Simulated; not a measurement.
# HoBaFe2Rh5, PBEsol: a self-consistent calculation at fixed positions

Program: an electronic-structure code (development build), plane waves with its own PAW datasets. The cell is a known structure type with other elements put in, at an estimated volume. It was generated, and needn't be a real material.

## Input

Lengths are in Å, energies in eV and positions fractional. Keys for the starting density, mixing and convergence are left out.

```yaml
crystal:
  lattice:
    - [4.198572, 0.0, 0.0]
    - [0.0, 4.193673, 0.0]
    - [0.0, 0.0, 8.088321]
  atoms:
    - { symbol: Ho, position: [0.0, 0.0, 0.5] }
    - { symbol: Ba, position: [0.0, 0.0, 0.0] }
    - { symbol: Fe, position: [0.5, 0.5, 0.2634] }
    - { symbol: Fe, position: [0.5, 0.5, 0.7366] }
    - { symbol: Rh, position: [0.5, 0.5, 0.0] }
    - { symbol: Rh, position: [0.5, 0.0, 0.3153] }
    - { symbol: Rh, position: [0.5, 0.0, 0.6847] }
    - { symbol: Rh, position: [0.0, 0.5, 0.3121] }
    - { symbol: Rh, position: [0.0, 0.5, 0.6879] }
kpoints:
  mp_grid: { grid: [4, 4, 3], shift: [0.0, 0.0, 0.5] }
magnetization:
  spin_polarized: false
scf:
  occupations: { method: methfessel_paxton, width: 0.1292 }
  lower_state_search: "off"
hamiltonian:
  pseudopotentials: { kind: paw }
  xc: pbesol
basis:
  ecutwfc: 420
```

## Result

- Free energy: -57653.1310 eV per cell, -6405.9034 eV per atom (its zero depends on the PAW datasets)
- Energy extrapolated to zero smearing: -57653.1296 eV per cell
- Valence electrons: 148
- k-points at the start of the run: 18
- Spin: not polarised

Electrons near each atom are the smooth valence density's integral over a sphere (radii in Å: Ho 1.40, Ba 1.40, Fe 1.40, Rh 1.40). The spheres may overlap, only waves up to 11 Å⁻¹ are summed, and the values aren't ionic charges.

| Atom | Electrons |
|---|---|
| Ho 1 | 19.74 |
| Ba 2 | 7.54 |
| Fe 3 | 17.57 |
| Fe 4 | 17.57 |
| Rh 5 | 16.71 |
| Rh 6 | 16.79 |
| Rh 7 | 16.79 |
| Rh 8 | 16.79 |
| Rh 9 | 16.79 |

Long-wave Fourier components of the smooth valence density, as its integral over the cell times exp(-iG·r), in electrons:

| h k l | d, Å | Re | Im |
|---|---|---|---|
| 0 0 1 | 8.088 | -22.5 | 0.00 |
| 1 0 0 | 4.199 | -17.9 | 0.00 |
| 0 1 0 | 4.194 | -17.9 | 0.00 |
| 0 0 2 | 4.044 | -27.4 | 0.00 |
| 1 0 1 | 3.726 | -20.6 | 0.00 |
| 1 0 -1 | 3.726 | -20.6 | 0.00 |
| 0 1 1 | 3.723 | -21.5 | 0.00 |
| 0 1 -1 | 3.723 | -21.5 | 0.00 |
| 1 1 0 | 2.967 | 7.73 | 0.00 |
| 1 -1 0 | 2.967 | 7.73 | 0.00 |
| 1 0 2 | 2.913 | 27.6 | 0.00 |
| 1 0 -2 | 2.913 | 27.6 | 0.00 |
| 0 1 2 | 2.911 | 28.8 | 0.00 |
| 0 1 -2 | 2.911 | 28.8 | 0.00 |

This state isn't known to be the ground state.
